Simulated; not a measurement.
# YNaSe2, PBE: a self-consistent calculation at fixed positions

Program: an electronic-structure code (development build), plane waves with its own PAW datasets. The cell is a known structure type with other elements put in, at an estimated volume. It was generated, and needn't be a real material.

## Input

Lengths are in Å, energies in eV and positions fractional. Keys for the starting density, mixing and convergence are left out.

```yaml
crystal:
  lattice:
    - [4.107906, 0.0, 0.0]
    - [-2.053953, 3.557554, 0.0]
    - [-2.053953, 1.185851, 6.86898]
  atoms:
    - { symbol: "Y", position: [0.5, 0.5, 0.5] }
    - { symbol: Na, position: [0.0, 0.0, 0.0] }
    - { symbol: Se, position: [0.2426, 0.7574, 0.7278] }
    - { symbol: Se, position: [0.7574, 0.2426, 0.2722] }
kpoints:
  mp_grid: { grid: [5, 5, 3], shift: [0.0, 0.0, 0.0] }
magnetization:
  spin_polarized: false
scf:
  occupations: { method: fermi_dirac, width: 0.0353 }
  lower_state_search: "off"
hamiltonian:
  pseudopotentials: { kind: paw }
  xc: pbe
basis:
  ecutwfc: 420
```

## Result

- Free energy: -16280.1140 eV per cell, -4070.0285 eV per atom (its zero depends on the PAW datasets)
- Energy extrapolated to zero smearing: -16280.1140 eV per cell
- Valence electrons: 52
- k-points at the start of the run: 24
- Spin: not polarised

Electrons near each atom are the smooth valence density's integral over a sphere (radii in Å: Y 1.40, Na 1.40, Se 1.40). The spheres may overlap, only waves up to 11 Å⁻¹ are summed, and the values aren't ionic charges.

| Atom | Electrons |
|---|---|
| Y 1 | 8.83 |
| Na 2 | 8.25 |
| Se 3 | 15.15 |
| Se 4 | 15.15 |

Long-wave Fourier components of the smooth valence density, as its integral over the cell times exp(-iG·r), in electrons:

| h k l | d, Å | Re | Im |
|---|---|---|---|
| 0 0 1 | 6.869 | -5.02 | 0.00 |
| 1 0 0 | 3.506 | 2.07 | 0.00 |
| 1 -1 -1 | 3.506 | 2.07 | 0.00 |
| 0 1 0 | 3.506 | 2.07 | 0.00 |
| 0 0 2 | 3.434 | -9.83 | 0.00 |
| 1 0 -1 | 3.363 | -10.6 | 0.00 |
| 1 -1 0 | 3.363 | -10.6 | 0.00 |
| 0 1 1 | 3.363 | -10.6 | 0.00 |
| 0 1 -1 | 2.927 | 32.8 | 0.00 |
| 1 0 1 | 2.927 | 32.8 | 0.00 |
| 1 -1 -2 | 2.927 | 32.8 | 0.00 |
| 0 1 2 | 2.693 | 6.46 | 0.00 |
| 1 0 -2 | 2.693 | 6.46 | 0.00 |
| 1 -1 1 | 2.693 | 6.46 | 0.00 |

This state isn't known to be the ground state.
